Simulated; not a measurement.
# Co, PBE: a self-consistent calculation at fixed positions

Program: an electronic-structure code (development build), plane waves with its own PAW datasets. The system is an isolated atom, molecule or cluster in a periodic box.

## Input

Lengths are in Å, energies in eV and positions fractional. Keys for the starting density, mixing and convergence are left out.

```yaml
crystal:
  lattice:
    - [6.907765, 0.0, 0.0]
    - [0.0, 8.250198, 0.0]
    - [0.0, 0.0, 8.700016]
  atoms:
    - { symbol: Co, position: [0.99236, 0.962396, 0.659653] }
kpoints:
  mp_grid: { grid: [1, 1, 1], shift: [0.0, 0.0, 0.0] }
magnetization:
  spin_polarized: false
scf:
  occupations: { method: fermi_dirac }
  lower_state_search: "off"
hamiltonian:
  pseudopotentials: { kind: paw }
  xc: pbe
basis:
  ecutwfc: 420
```

## Result

- Free energy: -5119.7861 eV per cell, -5119.7861 eV per atom (its zero depends on the PAW datasets)
- Energy extrapolated to zero smearing: -5119.4598 eV per cell
- Valence electrons: 17
- k-points at the start of the run: 1
- Spin: not polarised

Electrons near each atom are the smooth valence density's integral over a sphere (radii in Å: Co 1.39). The spheres may overlap, only waves up to 11 Å⁻¹ are summed, and the values aren't ionic charges.

| Atom | Electrons |
|---|---|
| Co 1 | 15.75 |

Long-wave Fourier components of the smooth valence density, as its integral over the cell times exp(-iG·r), in electrons:

| h k l | d, Å | Re | Im |
|---|---|---|---|
| 0 0 1 | 8.700 | -8.73 | 13.7 |
| 0 1 0 | 8.250 | 15.7 | 3.78 |
| 1 0 0 | 6.908 | 15.8 | 0.76 |
| 0 1 1 | 5.987 | -11.2 | 10.7 |
| 0 1 -1 | 5.987 | -5.04 | -14.6 |
| 1 0 1 | 5.410 | -8.77 | 12.4 |
| 1 0 -1 | 5.410 | -7.54 | -13.2 |
| 1 1 0 | 5.296 | 14.5 | 4.24 |
| 1 -1 0 | 5.296 | 14.9 | -2.83 |
| 1 1 1 | 4.524 | -11.0 | 9.60 |
| 1 1 -1 | 4.524 | -4.08 | -14.0 |
| 1 -1 1 | 4.524 | -5.40 | 13.5 |
| 1 -1 -1 | 4.524 | -10.0 | -10.6 |
| 0 0 2 | 4.350 | -6.10 | -13.1 |

This state isn't known to be the ground state.
